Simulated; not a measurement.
# Sc2Re4, PBE0: a self-consistent calculation at fixed positions

Program: an electronic-structure code (development build), plane waves with its own PAW datasets. The cell is a known structure type with other elements put in, at an estimated volume. It was generated, and needn't be a real material.

## Input

Lengths are in Å, energies in eV and positions fractional. Keys for the starting density, mixing and convergence are left out.

```yaml
crystal:
  lattice:
    - [3.66276, 0.0, 0.0]
    - [1.83138, -7.201872, 0.0]
    - [0.0, 0.0, -3.628584]
  atoms:
    - { symbol: Sc, position: [0.106, 0.788, 0.75], spin: 0.0 }
    - { symbol: Sc, position: [0.894, 0.212, 0.25], spin: 0.0 }
    - { symbol: Re, position: [0.75, 0.5, 0.75], spin: -2.0 }
    - { symbol: Re, position: [0.25, 0.5, 0.25], spin: -2.0 }
    - { symbol: Re, position: [0.441, 0.118, 0.75], spin: 2.0 }
    - { symbol: Re, position: [0.559, 0.882, 0.25], spin: -2.0 }
kpoints:
  mp_grid: { grid: [3, 2, 3], shift: [0, 0, 0] }
magnetization:
  spin_polarized: true
scf:
  occupations: { method: fermi_dirac }
hamiltonian:
  pseudopotentials: { kind: paw }
  xc: pbe0
basis:
  ecutwfc: 420
```

## Result

The hybrid ran on the mesh above. Its free energy and density were then corrected to a 5×3×5 mesh, by adding the change that a PBE run showed between the two meshes.

- Free energy: -47734.6010 eV per cell, -7955.7668 eV per atom (its zero depends on the PAW datasets)
- Valence electrons: 82
- k-points at the start of the run: 8
- Spin: collinear
- Total spin moment of the cell: about -0.1 μB

Electrons near each atom are the smooth valence density's integral over a sphere (radii in Å: Sc 1.40, Re 1.40). The spheres may overlap, only waves up to 11 Å⁻¹ are summed, and the values aren't ionic charges. The spin moments are the program's own, from other spheres that don't overlap.

| Atom | Electrons | Spin moment, μB |
|---|---|---|
| Sc 1 | 10.15 | -0.01 |
| Sc 2 | 10.15 | -0.01 |
| Re 3 | 13.94 | 0.04 |
| Re 4 | 13.94 | 0.04 |
| Re 5 | 13.92 | -0.08 |
| Re 6 | 13.92 | -0.08 |

Long-wave Fourier components of the smooth valence density, as its integral over the cell times exp(-iG·r), in electrons:

| h k l | d, Å | Re | Im |
|---|---|---|---|
| 0 1 0 | 7.202 | -2.34 | 0.00 |
| 0 2 0 | 3.601 | 8.33 | 0.00 |
| 1 0 0 | 3.550 | -6.57 | 0.00 |
| 1 1 0 | 3.550 | -6.56 | 0.00 |
| 0 1 1 | 3.240 | -1.18 | 0.00 |
| 0 1 -1 | 3.240 | 1.18 | 0.00 |
| 1 2 0 | 2.912 | -12.3 | 0.00 |
| 1 -1 0 | 2.912 | -12.3 | 0.00 |
| 0 2 1 | 2.556 | 8.51 | 0.00 |
| 0 2 -1 | 2.556 | -8.51 | 0.00 |
| 1 0 1 | 2.538 | -1.90 | 0.00 |
| 1 0 -1 | 2.538 | 1.90 | 0.00 |
| 1 1 1 | 2.538 | 1.90 | 0.00 |
| 1 1 -1 | 2.538 | -1.90 | 0.00 |

This state isn't known to be the ground state.
